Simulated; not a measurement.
# Cs2Se5Tb2SCo2, PBE: a self-consistent calculation at fixed positions

Program: an electronic-structure code (development build), plane waves with its own PAW datasets. The cell is a crystal's, with a point defect. It was generated, and needn't be a real material.

## Input

Lengths are in Å, energies in eV and positions fractional. Keys for the starting density, mixing and convergence are left out.

```yaml
crystal:
  lattice:
    - [3.991373, -0.000771, 0.024499]
    - [1.997153, -7.522111, 0.063828]
    - [-0.064699, 0.071647, -10.509948]
  atoms:
    - { symbol: Cs, position: [0.706696, 0.508532, 0.752806] }
    - { symbol: Cs, position: [0.232047, 0.472798, 0.238575] }
    - { symbol: Se, position: [0.044729, 0.868369, 0.748627] }
    - { symbol: Se, position: [0.941971, 0.108888, 0.252344] }
    - { symbol: Tb, position: [0.002627, 0.983352, 0.008123] }
    - { symbol: Tb, position: [0.987676, 0.965078, 0.497244] }
    - { symbol: S, position: [0.365666, 0.23761, 0.965869] }
    - { symbol: Se, position: [0.547984, 0.763164, 0.438397] }
    - { symbol: Se, position: [0.657857, 0.766577, 0.049181] }
    - { symbol: Se, position: [0.363753, 0.220732, 0.556914] }
    - { symbol: Co, position: [0.491602, 0.076626, 0.746083] }
    - { symbol: Co, position: [0.606686, 0.926936, 0.249785] }
kpoints:
  mp_grid: { grid: [5, 3, 2], shift: [0.0, 0.0, 0.5] }
magnetization:
  spin_polarized: false
scf:
  occupations: { method: fermi_dirac }
  lower_state_search: "off"
hamiltonian:
  pseudopotentials: { kind: paw }
  xc: pbe
basis:
  ecutwfc: 420
```

## Result

- Free energy: -69729.8941 eV per cell, -5810.8245 eV per atom (its zero depends on the PAW datasets)
- Energy extrapolated to zero smearing: -69729.1140 eV per cell
- Valence electrons: 176
- k-points at the start of the run: 15
- Spin: not polarised

Electrons near each atom are the smooth valence density's integral over a sphere (radii in Å: Cs 1.40, Se 1.40, Tb 1.40, S 1.32, Co 1.39). The spheres may overlap, only waves up to 11 Å⁻¹ are summed, and the values aren't ionic charges.

| Atom | Electrons |
|---|---|
| Cs 1 | 6.72 |
| Cs 2 | 6.72 |
| Se 3 | 15.09 |
| Se 4 | 15.23 |
| Tb 5 | 17.04 |
| Tb 6 | 17.11 |
| S 7 | 5.23 |
| Se 8 | 15.24 |
| Se 9 | 15.21 |
| Se 10 | 15.10 |
| Co 11 | 16.44 |
| Co 12 | 16.73 |

Long-wave Fourier components of the smooth valence density, as its integral over the cell times exp(-iG·r), in electrons:

| h k l | d, Å | Re | Im |
|---|---|---|---|
| 0 0 1 | 10.509 | -8.57 | -5.14 |
| 0 1 0 | 7.521 | 75.7 | 15.7 |
| 0 1 -1 | 6.156 | -11.7 | 9.77 |
| 0 1 1 | 6.077 | 6.32 | 4.36 |
| 0 0 2 | 5.254 | -2.70 | -7.88 |
| 0 1 -2 | 4.335 | 6.08 | 13.1 |
| 0 1 2 | 4.280 | -10.7 | 8.15 |
| 1 1 0 | 3.858 | -7.02 | 7.76 |
| 1 0 0 | 3.857 | -4.10 | 11.7 |
| 0 2 0 | 3.761 | 12.1 | 9.05 |
| 1 1 -1 | 3.640 | 14.8 | -2.87 |
| 1 0 -1 | 3.631 | -7.34 | 12.9 |
| 1 0 1 | 3.611 | 26.8 | 8.99 |
| 1 1 1 | 3.604 | -11.8 | 0.54 |

This state isn't known to be the ground state.
